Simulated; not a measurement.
# Mn3Os3As3, PBE: a self-consistent calculation at fixed positions

Program: an electronic-structure code (development build), plane waves with its own PAW datasets. The cell is a known structure type with other elements put in, at an estimated volume. It was generated, and needn't be a real material.

## Input

Lengths are in Å, energies in eV and positions fractional. Keys for the starting density, mixing and convergence are left out.

```yaml
crystal:
  lattice:
    - [6.506237, 0.0, 0.0]
    - [-3.253119, 5.63457, 0.0]
    - [0.0, 0.0, 3.727887]
  atoms:
    - { symbol: Mn, position: [0.58, 0.0, 0.5] }
    - { symbol: Mn, position: [0.42, 0.42, 0.5] }
    - { symbol: Mn, position: [0.0, 0.58, 0.5] }
    - { symbol: Os, position: [0.255, 0.0, 0.0] }
    - { symbol: Os, position: [0.745, 0.745, 0.0] }
    - { symbol: Os, position: [0.0, 0.255, 0.0] }
    - { symbol: As, position: [0.0, 0.0, 0.5] }
    - { symbol: As, position: [0.3333, 0.6667, 0.0] }
    - { symbol: As, position: [0.6667, 0.3333, 0.0] }
kpoints:
  mp_grid: { grid: [3, 3, 5], shift: [0.0, 0.0, 0.5] }
magnetization:
  spin_polarized: false
scf:
  occupations: { method: fermi_dirac, width: 0.0683 }
  lower_state_search: "off"
hamiltonian:
  pseudopotentials: { kind: paw }
  xc: pbe
basis:
  ecutwfc: 420
```

## Result

- Free energy: -60414.2900 eV per cell, -6712.6989 eV per atom (its zero depends on the PAW datasets)
- Energy extrapolated to zero smearing: -60414.1767 eV per cell
- Valence electrons: 138
- k-points at the start of the run: 12
- Spin: not polarised

Electrons near each atom are the smooth valence density's integral over a sphere (radii in Å: Mn 1.40, Os 1.40, As 1.40). The spheres may overlap, only waves up to 11 Å⁻¹ are summed, and the values aren't ionic charges.

| Atom | Electrons |
|---|---|
| Mn 1 | 14.34 |
| Mn 2 | 14.34 |
| Mn 3 | 14.34 |
| Os 4 | 14.99 |
| Os 5 | 14.99 |
| Os 6 | 14.99 |
| As 7 | 14.78 |
| As 8 | 14.54 |
| As 9 | 14.54 |

Long-wave Fourier components of the smooth valence density, as its integral over the cell times exp(-iG·r), in electrons:

| h k l | d, Å | Re | Im |
|---|---|---|---|
| 1 0 0 | 5.635 | 2.56 | 0.00 |
| 0 1 0 | 5.635 | 2.56 | 0.00 |
| 1 -1 0 | 5.635 | 2.55 | 0.00 |
| 0 0 1 | 3.728 | 9.19 | 0.00 |
| 1 1 0 | 3.253 | 7.78 | -0.58 |
| 2 -1 0 | 3.253 | 7.78 | 0.58 |
| 1 -2 0 | 3.253 | 7.78 | -0.58 |
| 0 1 1 | 3.109 | -3.72 | 0.00 |
| 0 1 -1 | 3.109 | -3.72 | 0.00 |
| 1 0 1 | 3.109 | -3.72 | 0.00 |
| 1 0 -1 | 3.109 | -3.72 | 0.00 |
| 1 -1 1 | 3.109 | -3.73 | 0.00 |
| 1 -1 -1 | 3.109 | -3.73 | 0.00 |
| 2 0 0 | 2.817 | 12.2 | 0.00 |

This state isn't known to be the ground state.
